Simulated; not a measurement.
# Ag2Ge2Ca, r2SCAN: a self-consistent calculation at fixed positions

Program: an electronic-structure code (development build), plane waves with its own PAW datasets. The cell is strained, with displaced atoms. It was generated, and needn't be a real material.

## Input

Lengths are in Å, energies in eV and positions fractional. Keys for the starting density, mixing and convergence are left out.

```yaml
crystal:
  lattice:
    - [-0.079423, 4.422718, -0.012271]
    - [4.371884, -0.079423, -0.013455]
    - [2.163212, 2.187135, -5.611704]
  atoms:
    - { symbol: Ag, position: [0.75663, 0.210306, 0.518431] }
    - { symbol: Ag, position: [0.250156, 0.782211, 0.51206] }
    - { symbol: Ge, position: [0.389103, 0.400681, 0.233564] }
    - { symbol: Ge, position: [0.609064, 0.607479, 0.76415] }
    - { symbol: Ca, position: [0.01196, 0.964022, 0.019393] }
kpoints:
  mp_grid: { grid: [5, 5, 3], shift: [0.0, 0.0, 0.0] }
magnetization:
  spin_polarized: false
scf:
  occupations: { method: fermi_dirac }
  lower_state_search: "off"
hamiltonian:
  pseudopotentials: { kind: paw }
  xc: r2scan
basis:
  ecutwfc: 500
```

## Result

- Free energy: -25636.6647 eV per cell, -5127.3329 eV per atom (its zero depends on the PAW datasets)
- Energy extrapolated to zero smearing: -25636.6356 eV per cell
- Valence electrons: 76
- k-points at the start of the run: 38
- Spin: not polarised

Electrons near each atom are the smooth valence density's integral over a sphere (radii in Å: Ag 1.40, Ge 1.40, Ca 1.40). The spheres may overlap, only waves up to 11 Å⁻¹ are summed, and the values aren't ionic charges.

| Atom | Electrons |
|---|---|
| Ag 1 | 18.17 |
| Ag 2 | 18.17 |
| Ge 3 | 12.94 |
| Ge 4 | 13.02 |
| Ca 5 | 8.32 |

Long-wave Fourier components of the smooth valence density, as its integral over the cell times exp(-iG·r), in electrons:

| h k l | d, Å | Re | Im |
|---|---|---|---|
| 0 0 1 | 5.599 | -22.9 | 2.23 |
| 1 0 1 | 4.120 | -10.4 | -1.42 |
| 1 0 0 | 4.104 | -9.88 | -0.64 |
| 0 1 1 | 4.079 | -14.6 | 1.46 |
| 0 1 0 | 4.062 | -4.44 | 2.17 |
| 1 -1 0 | 3.165 | -0.03 | 0.04 |
| 1 1 1 | 3.053 | -0.13 | 2.28 |
| 1 0 2 | 2.860 | 18.4 | -1.75 |
| 0 1 2 | 2.847 | 22.2 | -0.98 |
| 1 0 -1 | 2.844 | 15.8 | 0.23 |
| 0 1 -1 | 2.829 | 8.89 | 0.78 |
| 0 0 2 | 2.799 | 10.3 | -6.10 |
| 1 -1 -1 | 2.756 | 29.1 | 0.27 |
| 1 -1 1 | 2.755 | 29.8 | -5.22 |

This state isn't known to be the ground state.
